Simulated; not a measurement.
# Li4Pb2Cd2, r2SCAN: a self-consistent calculation at fixed positions

Program: an electronic-structure code (development build), plane waves with its own PAW datasets. The cell is strained, with displaced atoms. It was generated, and needn't be a real material.

## Input

Lengths are in Å, energies in eV and positions fractional. Keys for the starting density, mixing and convergence are left out.

```yaml
crystal:
  lattice:
    - [-3.469442, 0.011547, 3.471096]
    - [3.456326, -0.002298, 3.457979]
    - [-0.013845, 6.937034, 0.009249]
  atoms:
    - { symbol: Li, position: [0.999952, 0.472531, 0.226578] }
    - { symbol: Li, position: [0.50727, 0.000594, 0.766276] }
    - { symbol: Pb, position: [0.952512, 0.983404, 0.997416] }
    - { symbol: Pb, position: [0.517204, 0.538874, 0.509641] }
    - { symbol: Cd, position: [0.014256, 0.451921, 0.714642] }
    - { symbol: Cd, position: [0.488731, 0.97853, 0.239815] }
    - { symbol: Li, position: [0.028255, 0.044745, 0.485197] }
    - { symbol: Li, position: [0.464061, 0.495199, 0.015128] }
kpoints:
  mp_grid: { grid: [4, 4, 3], shift: [0.0, 0.0, 0.0] }
magnetization:
  spin_polarized: false
scf:
  occupations: { method: fermi_dirac }
  lower_state_search: "off"
hamiltonian:
  pseudopotentials: { kind: paw }
  xc: r2scan
basis:
  ecutwfc: 500
```

## Result

- Free energy: -41200.3690 eV per cell, -5150.0461 eV per atom (its zero depends on the PAW datasets)
- Energy extrapolated to zero smearing: -41200.3519 eV per cell
- Valence electrons: 80
- k-points at the start of the run: 26
- Spin: not polarised

Electrons near each atom are the smooth valence density's integral over a sphere (radii in Å: Li 1.40, Pb 1.40, Cd 1.40). The spheres may overlap, only waves up to 11 Å⁻¹ are summed, and the values aren't ionic charges.

| Atom | Electrons |
|---|---|
| Li 1 | 2.55 |
| Li 2 | 2.58 |
| Pb 3 | 12.16 |
| Pb 4 | 12.16 |
| Cd 5 | 18.78 |
| Cd 6 | 18.78 |
| Li 7 | 2.56 |
| Li 8 | 2.49 |

Long-wave Fourier components of the smooth valence density, as its integral over the cell times exp(-iG·r), in electrons:

| h k l | d, Å | Re | Im |
|---|---|---|---|
| 0 0 1 | 6.937 | -2.20 | 0.05 |
| 1 0 0 | 4.908 | -0.41 | 0.81 |
| 0 1 0 | 4.889 | 0.84 | -0.17 |
| 1 0 1 | 4.015 | 10.4 | 28.4 |
| 0 1 -1 | 3.998 | 13.0 | 26.8 |
| 1 0 -1 | 3.998 | 10.4 | -24.4 |
| 0 1 1 | 3.995 | 25.2 | -26.1 |
| 0 0 2 | 3.469 | -10.6 | -9.16 |
| 1 1 0 | 3.465 | -13.0 | -6.35 |
| 1 -1 0 | 3.463 | -11.2 | 10.4 |
| 1 -1 1 | 3.103 | -2.73 | 1.07 |
| 1 1 1 | 3.103 | 1.34 | 7.97 |
| 1 1 -1 | 3.096 | 1.95 | 6.93 |
| 1 -1 -1 | 3.093 | 5.46 | -1.95 |

This state isn't known to be the ground state.
